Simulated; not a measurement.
# Cd4B2O6, PBEsol with spin-orbit coupling: a self-consistent calculation at fixed positions

Program: an electronic-structure code (development build), plane waves with its own PAW datasets. The cell is a known structure type with other elements put in, at an estimated volume. It was generated, and needn't be a real material.

## Input

Lengths are in Å, energies in eV and positions fractional. Keys for the starting density, mixing and convergence are left out.

```yaml
crystal:
  lattice:
    - [5.361107, 0.0, 0.0]
    - [0.0, 9.51646, 0.0]
    - [0.0, 0.0, 3.373412]
  atoms:
    - { symbol: Cd, position: [0.1907, 0.5528, 0.0] }
    - { symbol: Cd, position: [0.8093, 0.4472, 0.0] }
    - { symbol: Cd, position: [0.8093, 0.0528, 0.0] }
    - { symbol: Cd, position: [0.1907, 0.9472, 0.0] }
    - { symbol: B, position: [0.4452, 0.25, 0.4991] }
    - { symbol: B, position: [0.5548, 0.75, 0.4991] }
    - { symbol: O, position: [0.501, 0.13, 0.878] }
    - { symbol: O, position: [0.499, 0.87, 0.878] }
    - { symbol: O, position: [0.499, 0.63, 0.878] }
    - { symbol: O, position: [0.501, 0.37, 0.878] }
    - { symbol: O, position: [0.734, 0.25, 0.438] }
    - { symbol: O, position: [0.266, 0.75, 0.438] }
kpoints:
  mp_grid: { grid: [4, 2, 5], shift: [0.5, 0.5, 0.5] }
magnetization:
  noncollinear: true
  spin_orbit: true
scf:
  occupations: { method: gaussian, width: 0.0931 }
hamiltonian:
  pseudopotentials: { kind: paw_fr }
  xc: pbesol
basis:
  ecutwfc: 420
```

## Result

- Free energy: -36399.9765 eV per cell, -3033.3314 eV per atom (its zero depends on the PAW datasets)
- Energy extrapolated to zero smearing: -36399.9507 eV per cell
- Valence electrons: 122
- k-points at the start of the run: 6
- Spin: spinor wavefunctions, with every site's spin moment under 0.01 μB

Electrons near each atom are the smooth valence density's integral over a sphere (radii in Å: Cd 1.40, B 1.15, O 0.95). The spheres may overlap, only waves up to 11 Å⁻¹ are summed, and the values aren't ionic charges.

| Atom | Electrons |
|---|---|
| Cd 1 | 19.26 |
| Cd 2 | 19.26 |
| Cd 3 | 19.26 |
| Cd 4 | 19.26 |
| B 5 | 2.80 |
| B 6 | 2.80 |
| O 7 | 5.64 |
| O 8 | 5.64 |
| O 9 | 5.64 |
| O 10 | 5.64 |
| O 11 | 5.60 |
| O 12 | 5.60 |

Long-wave Fourier components of the smooth valence density, as its integral over the cell times exp(-iG·r), in electrons:

| h k l | d, Å | Re | Im |
|---|---|---|---|
| 1 0 0 | 5.361 | -1.74 | 0.00 |
| 0 2 0 | 4.758 | 36.7 | 0.00 |
| 1 1 0 | 4.671 | 29.6 | 0.00 |
| 1 -1 0 | 4.671 | -29.6 | 0.00 |
| 1 2 0 | 3.559 | 22.2 | 0.00 |
| 1 -2 0 | 3.559 | 22.2 | 0.00 |
| 0 0 1 | 3.373 | 60.0 | 9.57 |
| 1 0 1 | 2.855 | 9.37 | -11.7 |
| 1 0 -1 | 2.855 | 9.37 | 11.7 |
| 0 2 1 | 2.752 | 48.7 | 2.51 |
| 0 2 -1 | 2.752 | 48.7 | -2.51 |
| 1 1 1 | 2.735 | 8.05 | -3.16 |
| 1 1 -1 | 2.735 | 8.05 | 3.16 |
| 1 -1 1 | 2.735 | -8.05 | 3.16 |

A later search on this cell and these settings reached a state 3.4 meV per atom lower, so the state above isn't the ground state.
